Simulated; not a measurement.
# Er2O3, PBE +U with spin-orbit coupling: a self-consistent calculation at fixed positions

Program: an electronic-structure code (development build), plane waves with its own PAW datasets. The cell is a known structure type with other elements put in, at an estimated volume. It was generated, and needn't be a real material.

## Input

Lengths are in Å, energies in eV and positions fractional. Keys for the starting density, mixing and convergence are left out.

```yaml
crystal:
  lattice:
    - [3.633067, 0.0, 0.0]
    - [-1.816534, 3.146331, 0.0]
    - [0.0, 0.0, 5.661923]
  atoms:
    - { symbol: Er, position: [0.3333, 0.6667, 0.25] }
    - { symbol: Er, position: [0.6667, 0.3333, 0.75] }
    - { symbol: O, position: [0.25, 0.25, 0.0] }
    - { symbol: O, position: [0.75, 0.0, 0.0] }
    - { symbol: O, position: [0.0, 0.75, 0.0] }
kpoints:
  mp_grid: { grid: [6, 6, 3], shift: [0.0, 0.0, 0.0] }
magnetization:
  noncollinear: true
  spin_orbit: true
scf:
  occupations: { method: fermi_dirac, width: 0.1442 }
hamiltonian:
  pseudopotentials: { kind: paw_fr }
  xc: pbe
  hubbard:
    projectors: all-electron-ortho-atomic
    sites: [{ species: Er, l: f, u_eff: 4.02 }]
basis:
  ecutwfc: 420
```

## Result

- Free energy: -25891.8488 eV per cell, -5178.3698 eV per atom (its zero depends on the PAW datasets)
- Energy extrapolated to zero smearing: -25891.7397 eV per cell
- Valence electrons: 62
- k-points at the start of the run: 34
- Spin: spinor wavefunctions, with every site's spin moment under 0.01 μB

Electrons near each atom are the smooth valence density's integral over a sphere (radii in Å: Er 1.40, O 0.95). The spheres may overlap, only waves up to 11 Å⁻¹ are summed, and the values aren't ionic charges.

| Atom | Electrons |
|---|---|
| Er 1 | 20.85 |
| Er 2 | 20.85 |
| O 3 | 5.95 |
| O 4 | 5.95 |
| O 5 | 5.95 |

Eigenvalues of the Hubbard occupation matrices (spin and orbital together):

- Er 1 4f: 0.01 0.01 0.91 0.91 0.95 0.95 0.97 0.97 0.99 0.99 0.99 0.99 1.00 1.00
- Er 2 4f: 0.01 0.01 0.91 0.91 0.95 0.95 0.97 0.97 0.99 0.99 0.99 0.99 1.00 1.00

Long-wave Fourier components of the smooth valence density, as the integral over the cell of the density times exp(-iG·r), in electrons:

| h k l | d, Å | Re | Im |
|---|---|---|---|
| 0 0 1 | 5.662 | 16.4 | 0.00 |
| 1 0 0 | 3.146 | -10.7 | 0.00 |
| 0 1 0 | 3.146 | -10.7 | 0.00 |
| 1 -1 0 | 3.146 | -10.7 | 0.00 |
| 0 0 2 | 2.831 | -15.3 | 0.00 |
| 1 0 1 | 2.750 | -20.0 | 0.00 |
| 1 0 -1 | 2.750 | 27.9 | 0.00 |
| 0 1 1 | 2.750 | 27.9 | 0.00 |
| 0 1 -1 | 2.750 | -20.0 | 0.00 |
| 1 -1 1 | 2.750 | 27.9 | 0.00 |
| 1 -1 -1 | 2.750 | -20.0 | 0.00 |
| 1 0 2 | 2.104 | 14.0 | 0.00 |
| 1 0 -2 | 2.104 | 13.9 | 0.00 |
| 0 1 2 | 2.104 | 13.9 | 0.00 |

A later search on this cell and these settings reached a lower state, so the state above isn't the ground state. An open f shell has many self-consistent states, and a run often ends in a higher one.
